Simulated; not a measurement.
# Li4O8B4, PBE: a self-consistent calculation at fixed positions

Program: an electronic-structure code (development build), plane waves with its own PAW datasets. The cell is a known structure type with other elements put in, at an estimated volume. It was generated, and needn't be a real material.

## Input

Lengths are in Å, energies in eV and positions fractional. Keys for the starting density, mixing and convergence are left out.

```yaml
crystal:
  lattice:
    - [4.913779, 0.0, 0.0]
    - [0.0, 5.799079, 0.0]
    - [0.0, 0.0, 4.558566]
  atoms:
    - { symbol: Li, position: [0.418, 0.128, 0.51] }
    - { symbol: Li, position: [0.582, 0.872, 0.01] }
    - { symbol: Li, position: [0.082, 0.628, 0.01] }
    - { symbol: Li, position: [0.918, 0.372, 0.51] }
    - { symbol: O, position: [0.0682, 0.1117, 0.3695] }
    - { symbol: O, position: [0.9318, 0.8883, 0.8695] }
    - { symbol: O, position: [0.4318, 0.6117, 0.8695] }
    - { symbol: O, position: [0.5682, 0.3883, 0.3695] }
    - { symbol: B, position: [0.08226, 0.12627, 0.0] }
    - { symbol: B, position: [0.91774, 0.87373, 0.5] }
    - { symbol: B, position: [0.41774, 0.62627, 0.5] }
    - { symbol: B, position: [0.58226, 0.37373, 0.0] }
    - { symbol: O, position: [0.4069, 0.1376, 0.8937] }
    - { symbol: O, position: [0.5931, 0.8624, 0.3937] }
    - { symbol: O, position: [0.0931, 0.6376, 0.3937] }
    - { symbol: O, position: [0.9069, 0.3624, 0.8937] }
kpoints:
  mp_grid: { grid: [4, 3, 4], shift: [0.5, 0.0, 0.5] }
magnetization:
  spin_polarized: false
scf:
  occupations: { method: fermi_dirac, width: 0.0703 }
  lower_state_search: "off"
hamiltonian:
  pseudopotentials: { kind: paw }
  xc: pbe
basis:
  ecutwfc: 420
```

## Result

- Free energy: -5993.2711 eV per cell, -374.5794 eV per atom (its zero depends on the PAW datasets)
- Energy extrapolated to zero smearing: -5993.2711 eV per cell
- Valence electrons: 72
- k-points at the start of the run: 8
- Spin: not polarised

Electrons near each atom are the smooth valence density's integral over a sphere (radii in Å: Li 1.40, O 0.95, B 1.15). The spheres may overlap, only waves up to 11 Å⁻¹ are summed, and the values aren't ionic charges.

| Atom | Electrons |
|---|---|
| Li 1 | 4.99 |
| Li 2 | 4.99 |
| Li 3 | 4.99 |
| Li 4 | 4.99 |
| O 5 | 5.75 |
| O 6 | 5.75 |
| O 7 | 5.75 |
| O 8 | 5.75 |
| B 9 | 3.10 |
| B 10 | 3.10 |
| B 11 | 3.10 |
| B 12 | 3.10 |
| O 13 | 5.75 |
| O 14 | 5.75 |
| O 15 | 5.75 |
| O 16 | 5.75 |

Long-wave Fourier components of the smooth valence density, as the integral over the cell of the density times exp(-iG·r), in electrons:

| h k l | d, Å | Re | Im |
|---|---|---|---|
| 1 1 0 | 3.749 | 1.55 | 0.00 |
| 1 -1 0 | 3.749 | 1.55 | 0.00 |
| 0 1 1 | 3.584 | 0.35 | -1.06 |
| 0 1 -1 | 3.584 | -0.35 | -1.06 |
| 0 2 0 | 2.900 | -0.17 | 0.00 |
| 1 1 1 | 2.896 | -0.07 | 0.06 |
| 1 1 -1 | 2.896 | 0.07 | 0.06 |
| 1 -1 1 | 2.896 | -0.07 | 0.06 |
| 1 -1 -1 | 2.896 | 0.07 | 0.06 |
| 1 2 0 | 2.497 | -19.9 | 0.00 |
| 1 -2 0 | 2.497 | 19.9 | 0.00 |
| 2 0 0 | 2.457 | 21.2 | 0.00 |
| 0 0 2 | 2.279 | 11.3 | 27.3 |
| 2 1 0 | 2.262 | 5.85 | 0.00 |

This state isn't known to be the ground state.
